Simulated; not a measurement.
# O3PbTi, a composed functional: a self-consistent calculation at fixed positions

Program: an electronic-structure code (development build), plane waves with its own PAW datasets. The cell is strained, with displaced atoms. It was generated, and needn't be a real material.

## Input

Lengths are in Å, energies in eV and positions fractional. Keys for the starting density, mixing and convergence are left out.

```yaml
crystal:
  lattice:
    - [3.94829516, -0.00590653, -0.00262019]
    - [-0.00590653, 3.94099508, 0.00035926]
    - [-0.00277516, 0.00038051, 4.18085485]
  atoms:
    - { symbol: O, position: [0.47663685, 0.97825978, 0.62878291] }
    - { symbol: O, position: [0.98735862, 0.5035228, 0.6337884] }
    - { symbol: O, position: [0.4969377, 0.48464148, 0.12193307] }
    - { symbol: Pb, position: [0.99444946, 0.98321963, 0.01416622] }
    - { symbol: Ti, position: [0.49505304, 0.50171021, 0.53267561], spin: 1.0 }
kpoints:
  mp_grid: { grid: [3, 3, 3], shift: [0, 0, 0] }
magnetization:
  spin_polarized: true
scf:
  occupations: { method: fermi_dirac }
hamiltonian:
  pseudopotentials: { kind: paw }
  xc:
    exchange: pbe
    correlation: pbe
    exx: { coeff: 0.49, omega: 0.143 }
basis:
  ecutwfc: 420
```

## Result

The hybrid ran on the mesh above. Its free energy and density were then corrected to a 5×5×4 mesh, by adding the change that a PBE run showed between the two meshes.

- Free energy: -16117.6646 eV per cell, -3223.5329 eV per atom (its zero depends on the PAW datasets)
- Valence electrons: 44
- k-points at the start of the run: 14
- Spin: collinear, with every site's spin moment under 0.01 μB

Electrons near each atom are the smooth valence density's integral over a sphere (radii in Å: O 0.95, Pb 1.40, Ti 1.40). The spheres may overlap, only waves up to 11 Å⁻¹ are summed, and the values aren't ionic charges.

| Atom | Electrons |
|---|---|
| O 1 | 5.77 |
| O 2 | 5.77 |
| O 3 | 5.80 |
| Pb 4 | 11.75 |
| Ti 5 | 11.89 |

Long-wave Fourier components of the smooth valence density, as the integral over the cell of the density times exp(-iG·r), in electrons:

| h k l | d, Å | Re | Im |
|---|---|---|---|
| 0 0 1 | 4.181 | -2.29 | 4.95 |
| 1 0 0 | 3.948 | -4.22 | -0.37 |
| 0 1 0 | 3.941 | -4.34 | 1.41 |
| 1 0 -1 | 2.873 | 10.4 | -0.55 |
| 1 0 1 | 2.869 | 10.9 | 1.76 |
| 0 1 1 | 2.868 | 9.69 | 0.77 |
| 0 1 -1 | 2.868 | 11.3 | -1.03 |
| 1 -1 0 | 2.793 | 9.18 | -1.01 |
| 1 1 0 | 2.785 | 9.25 | 0.11 |
| 1 -1 -1 | 2.324 | 7.59 | 6.84 |
| 1 -1 1 | 2.322 | 7.62 | -7.91 |
| 1 1 -1 | 2.319 | 6.17 | 9.07 |
| 1 1 1 | 2.317 | 8.70 | -5.43 |
| 0 0 2 | 2.090 | 8.68 | -12.6 |

This state isn't known to be the ground state. A hybrid can settle in a wrong state on a partly filled d or f shell, so these values are doubtful.
